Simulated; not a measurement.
# Zn2Te2N4H8Au2Ca2Sb2, PBE: a self-consistent calculation at fixed positions

Program: an electronic-structure code (development build), plane waves with its own PAW datasets. The cell is a stack of two films. It was generated, and needn't be a real material.

## Input

Lengths are in Å, energies in eV and positions fractional. Keys for the starting density, mixing and convergence are left out.

```yaml
crystal:
  lattice:
    - [7.577307, 0.036142, -0.139713]
    - [-0.037971, -7.821432, 0.083122]
    - [-0.128853, -0.072967, 6.780832]
  atoms:
    - { symbol: Zn, position: [0.978859, 0.147195, 0.277931] }
    - { symbol: Zn, position: [0.492888, 0.95099, 0.497635] }
    - { symbol: Te, position: [0.365491, 0.203803, 0.307717] }
    - { symbol: Te, position: [0.860097, 0.886269, 0.470463] }
    - { symbol: "N", position: [0.871442, 0.367906, 0.3815] }
    - { symbol: "N", position: [0.369239, 0.721178, 0.39535] }
    - { symbol: H, position: [0.71787, 0.354723, 0.38661] }
    - { symbol: H, position: [0.219843, 0.742029, 0.394845] }
    - { symbol: H, position: [0.902006, 0.466332, 0.288225] }
    - { symbol: H, position: [0.403112, 0.630306, 0.484326] }
    - { symbol: "N", position: [0.935619, 0.626237, 0.035194] }
    - { symbol: "N", position: [0.437252, 0.685752, 0.216691] }
    - { symbol: H, position: [0.074966, 0.608362, 0.030947] }
    - { symbol: H, position: [0.571444, 0.697125, 0.218564] }
    - { symbol: H, position: [0.909074, 0.755603, 0.022459] }
    - { symbol: H, position: [0.418205, 0.552314, 0.230118] }
    - { symbol: Au, position: [0.154189, 0.803549, 0.741979] }
    - { symbol: Au, position: [0.489114, 0.304774, 0.741921] }
    - { symbol: Ca, position: [0.823529, 0.556512, 0.741068] }
    - { symbol: Ca, position: [0.822596, 0.05415, 0.747346] }
    - { symbol: Sb, position: [0.155084, 0.303994, 0.738172] }
    - { symbol: Sb, position: [0.484995, 0.807903, 0.744875] }
kpoints:
  mp_grid: { grid: [3, 3, 3], shift: [0.0, 0.0, 0.5] }
magnetization:
  spin_polarized: false
scf:
  occupations: { method: fermi_dirac, width: 0.0248 }
  lower_state_search: "off"
hamiltonian:
  pseudopotentials: { kind: paw }
  xc: pbe
basis:
  ecutwfc: 420
```

## Result

- Free energy: -65156.9054 eV per cell, -2961.6775 eV per atom (its zero depends on the PAW datasets)
- Energy extrapolated to zero smearing: -65156.8945 eV per cell
- Valence electrons: 172
- k-points at the start of the run: 14
- Spin: not polarised

Electrons near each atom are the smooth valence density's integral over a sphere (radii in Å: Zn 1.40, Te 1.40, N 1.02, H 0.66, Au 1.40, Ca 1.40, Sb 1.40). The spheres may overlap, only waves up to 11 Å⁻¹ are summed, and the values aren't ionic charges.

| Atom | Electrons |
|---|---|
| Zn 1 | 11.14 |
| Zn 2 | 12.08 |
| Te 3 | 14.04 |
| Te 4 | 14.41 |
| N 5 | 5.05 |
| N 6 | 5.63 |
| H 7 | 0.73 |
| H 8 | 0.75 |
| H 9 | 0.95 |
| H 10 | 1.11 |
| N 11 | 5.15 |
| N 12 | 5.57 |
| H 13 | 0.87 |
| H 14 | 0.96 |
| H 15 | 0.94 |
| H 16 | 0.92 |
| Au 17 | 17.86 |
| Au 18 | 17.82 |
| Ca 19 | 8.55 |
| Ca 20 | 8.79 |
| Sb 21 | 13.02 |
| Sb 22 | 13.62 |

Long-wave Fourier components of the smooth valence density, as its integral over the cell times exp(-iG·r), in electrons:

| h k l | d, Å | Re | Im |
|---|---|---|---|
| 0 1 0 | 7.820 | 19.6 | 2.15 |
| 1 0 0 | 7.573 | -6.02 | -11.0 |
| 0 0 1 | 6.776 | -37.5 | 35.5 |
| 1 -1 0 | 5.465 | 3.94 | -0.38 |
| 1 1 0 | 5.416 | -5.56 | 4.19 |
| 0 1 1 | 5.175 | -34.1 | -5.58 |
| 1 0 -1 | 5.146 | 3.21 | 2.16 |
| 0 1 -1 | 5.068 | -9.76 | 2.75 |
| 1 0 1 | 4.959 | 13.1 | -8.76 |
| 1 -1 -1 | 4.343 | -12.2 | 0.31 |
| 1 1 -1 | 4.256 | 16.2 | -4.67 |
| 1 1 1 | 4.206 | -8.21 | 0.76 |
| 1 -1 1 | 4.170 | 9.96 | -16.8 |
| 0 2 0 | 3.910 | -38.2 | 18.7 |

This state isn't known to be the ground state.
